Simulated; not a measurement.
# Mo2As4, a composed functional: a self-consistent calculation at fixed positions

Program: an electronic-structure code (development build), plane waves with its own PAW datasets. The cell is strained, with displaced atoms. It was generated, and needn't be a real material.

## Input

Lengths are in Å, energies in eV and positions fractional. Keys for the starting density, mixing and convergence are left out.

```yaml
crystal:
  lattice:
    - [-0.01194, 3.330762, 0.048878]
    - [4.573574, -1.681783, 0.029836]
    - [-0.842726, 1.568454, -6.742303]
  atoms:
    - { symbol: Mo, position: [0.850843, 0.436783, 0.723741] }
    - { symbol: Mo, position: [0.115373, 0.605231, 0.301866] }
    - { symbol: As, position: [0.164216, 0.232987, 0.975444] }
    - { symbol: As, position: [0.887751, 0.751852, 0.032097] }
    - { symbol: As, position: [0.596122, 0.808548, 0.593295] }
    - { symbol: As, position: [0.383593, 0.209808, 0.376907] }
kpoints:
  mp_grid: { grid: [4, 2, 2], shift: [0, 0, 0] }
magnetization:
  spin_polarized: false
scf:
  occupations: { method: fermi_dirac }
hamiltonian:
  pseudopotentials: { kind: paw }
  xc:
    exchange: pbe
    correlation: pbe
    exx: { coeff: 0.133, omega: 0.14 }
basis:
  ecutwfc: 420
```

## Result

The hybrid ran on the mesh above. Its free energy and density were then corrected to a 6×4×3 mesh, by adding the change that a PBE run showed between the two meshes.

- Free energy: -29341.6640 eV per cell, -4890.2773 eV per atom (its zero depends on the PAW datasets)
- Valence electrons: 88
- k-points at the start of the run: 12
- Spin: not polarised

Electrons near each atom are the smooth valence density's integral over a sphere (radii in Å: Mo 1.40, As 1.40). The spheres may overlap, only waves up to 11 Å⁻¹ are summed, and the values aren't ionic charges.

| Atom | Electrons |
|---|---|
| Mo 1 | 12.74 |
| Mo 2 | 12.84 |
| As 3 | 14.31 |
| As 4 | 14.48 |
| As 5 | 14.20 |
| As 6 | 14.15 |

Long-wave Fourier components of the smooth valence density, as its integral over the cell times exp(-iG·r), in electrons:

| h k l | d, Å | Re | Im |
|---|---|---|---|
| 0 0 1 | 6.754 | -0.22 | -2.11 |
| 0 1 0 | 4.526 | -9.17 | 2.06 |
| 0 1 -1 | 4.019 | 0.09 | -1.20 |
| 0 1 1 | 3.546 | -1.08 | -3.16 |
| 0 0 2 | 3.377 | 9.51 | 2.35 |
| 1 0 0 | 3.085 | 7.72 | -2.01 |
| 1 -1 1 | 3.067 | 4.51 | -5.66 |
| 1 -1 0 | 3.042 | 8.33 | -6.06 |
| 1 0 1 | 2.986 | 6.04 | -2.54 |
| 0 1 -2 | 2.900 | -7.41 | 4.05 |
| 1 0 -1 | 2.655 | 34.8 | -0.39 |
| 1 -1 2 | 2.596 | 35.6 | 3.62 |
| 1 -1 -1 | 2.551 | 20.5 | -3.09 |
| 0 1 2 | 2.547 | 31.1 | 0.31 |

This state isn't known to be the ground state.
